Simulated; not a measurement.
# Pr4Au2P4O2, a composed functional: a self-consistent calculation at fixed positions

Program: an electronic-structure code (development build), plane waves with its own PAW datasets. The cell is disordered. It was generated, and needn't be a real material.

## Input

Lengths are in Å, energies in eV and positions fractional. Keys for the starting density, mixing and convergence are left out.

```yaml
crystal:
  lattice:
    - [7.598017, -0.039546, 0.226693]
    - [0.06449, 5.811692, -0.936357]
    - [-0.155574, -0.172905, 5.739425]
  atoms:
    - { symbol: Pr, position: [0.947756, 0.821442, 0.046327] }
    - { symbol: Pr, position: [0.737387, 0.361866, 0.224987] }
    - { symbol: Pr, position: [0.981289, 0.246371, 0.705059] }
    - { symbol: Pr, position: [0.288226, 0.288714, 0.267647] }
    - { symbol: Au, position: [0.578339, 0.890901, 0.249438] }
    - { symbol: Au, position: [0.504754, 0.042935, 0.704854] }
    - { symbol: P, position: [0.21767, 0.851905, 0.705889] }
    - { symbol: P, position: [0.267057, 0.808448, 0.307286] }
    - { symbol: P, position: [0.778843, 0.824877, 0.598825] }
    - { symbol: P, position: [0.026456, 0.625205, 0.457484] }
    - { symbol: O, position: [0.594633, 0.570509, 0.882699] }
    - { symbol: O, position: [0.375415, 0.589085, 0.771013] }
kpoints:
  mp_grid: { grid: [3, 3, 3], shift: [0.0, 0.0, 0.0] }
magnetization:
  spin_polarized: false
scf:
  occupations: { method: fermi_dirac }
  lower_state_search: "off"
hamiltonian:
  pseudopotentials: { kind: paw }
  xc: { exchange: { rpbe: 0.36, b88: 0.64 }, correlation: pbe }
basis:
  ecutwfc: 420
```

## Result

- Free energy: -58349.5989 eV per cell, -4862.4666 eV per atom (its zero depends on the PAW datasets)
- Energy extrapolated to zero smearing: -58348.7570 eV per cell
- Valence electrons: 122
- k-points at the start of the run: 14
- Spin: not polarised

Electrons near each atom are the smooth valence density's integral over a sphere (radii in Å: Pr 1.40, Au 1.40, P 1.39, O 0.95). The spheres may overlap, only waves up to 11 Å⁻¹ are summed, and the values aren't ionic charges.

| Atom | Electrons |
|---|---|
| Pr 1 | 10.55 |
| Pr 2 | 10.47 |
| Pr 3 | 10.52 |
| Pr 4 | 10.43 |
| Au 5 | 17.96 |
| Au 6 | 17.89 |
| P 7 | 4.84 |
| P 8 | 4.79 |
| P 9 | 4.66 |
| P 10 | 4.95 |
| O 11 | 5.35 |
| O 12 | 5.38 |

Long-wave Fourier components of the smooth valence density, as its integral over the cell times exp(-iG·r), in electrons:

| h k l | d, Å | Re | Im |
|---|---|---|---|
| 1 0 0 | 7.601 | -18.3 | 8.27 |
| 0 1 0 | 5.781 | 17.4 | 5.78 |
| 0 0 1 | 5.641 | -1.45 | -3.09 |
| 1 1 0 | 4.605 | -18.8 | -1.08 |
| 1 -1 0 | 4.598 | -11.2 | 7.04 |
| 1 0 1 | 4.537 | 8.84 | 7.18 |
| 1 0 -1 | 4.523 | -4.00 | 5.24 |
| 0 1 -1 | 4.483 | -9.33 | 3.28 |
| 1 -1 1 | 3.863 | 10.9 | -10.0 |
| 1 1 -1 | 3.859 | 7.33 | -6.92 |
| 2 0 0 | 3.801 | 18.0 | -3.92 |
| 0 1 1 | 3.703 | -0.98 | 8.37 |
| 1 1 1 | 3.333 | 11.6 | 8.43 |
| 1 -1 -1 | 3.325 | 12.0 | -0.61 |

This state isn't known to be the ground state.
